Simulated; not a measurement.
# NaI, PBEsol: a self-consistent calculation at fixed positions

Program: an electronic-structure code (development build), plane waves with its own PAW datasets. The cell is a known structure type with other elements put in, at an estimated volume. It was generated, and needn't be a real material.

## Input

Lengths are in Å, energies in eV and positions fractional. Keys for the starting density, mixing and convergence are left out.

```yaml
crystal:
  lattice:
    - [0.0, 2.953184, 2.953184]
    - [2.953184, 0.0, 2.953184]
    - [2.953184, 2.953184, 0.0]
  atoms:
    - { symbol: Na, position: [0.0, 0.0, 0.0] }
    - { symbol: I, position: [0.5, 0.5, 0.5] }
kpoints:
  mp_grid: { grid: [5, 5, 5], shift: [0.0, 0.0, 0.0] }
magnetization:
  spin_polarized: false
scf:
  occupations: { method: fermi_dirac }
  lower_state_search: "off"
hamiltonian:
  pseudopotentials: { kind: paw }
  xc: pbesol
basis:
  ecutwfc: 420
```

## Result

- Free energy: -8910.4211 eV per cell, -4455.2106 eV per atom (its zero depends on the PAW datasets)
- Energy extrapolated to zero smearing: -8910.4211 eV per cell
- Valence electrons: 26
- k-points at the start of the run: 10
- Spin: not polarised

Electrons near each atom are the smooth valence density's integral over a sphere (radii in Å: Na 1.40, I 1.40). The spheres may overlap, only waves up to 11 Å⁻¹ are summed, and the values aren't ionic charges.

| Atom | Electrons |
|---|---|
| Na 1 | 8.39 |
| I 2 | 15.23 |

Long-wave Fourier components of the smooth valence density, as its integral over the cell times exp(-iG·r), in electrons:

| h k l | d, Å | Re | Im |
|---|---|---|---|
| 0 1 0 | 3.410 | -4.28 | 0.00 |
| 1 0 0 | 3.410 | -4.28 | 0.00 |
| 1 1 1 | 3.410 | -4.28 | 0.00 |
| 0 0 1 | 3.410 | -4.28 | 0.00 |
| 0 1 1 | 2.953 | 16.6 | 0.00 |
| 1 0 1 | 2.953 | 16.6 | 0.00 |
| 1 1 0 | 2.953 | 16.6 | 0.00 |
| 1 1 2 | 2.088 | 12.3 | 0.00 |
| 1 -1 0 | 2.088 | 12.3 | 0.00 |
| 0 1 -1 | 2.088 | 12.3 | 0.00 |
| 1 0 -1 | 2.088 | 12.3 | 0.00 |
| 1 2 1 | 2.088 | 12.3 | 0.00 |
| 2 1 1 | 2.088 | 12.3 | 0.00 |
| 1 2 2 | 1.781 | -0.65 | 0.00 |

This state isn't known to be the ground state.
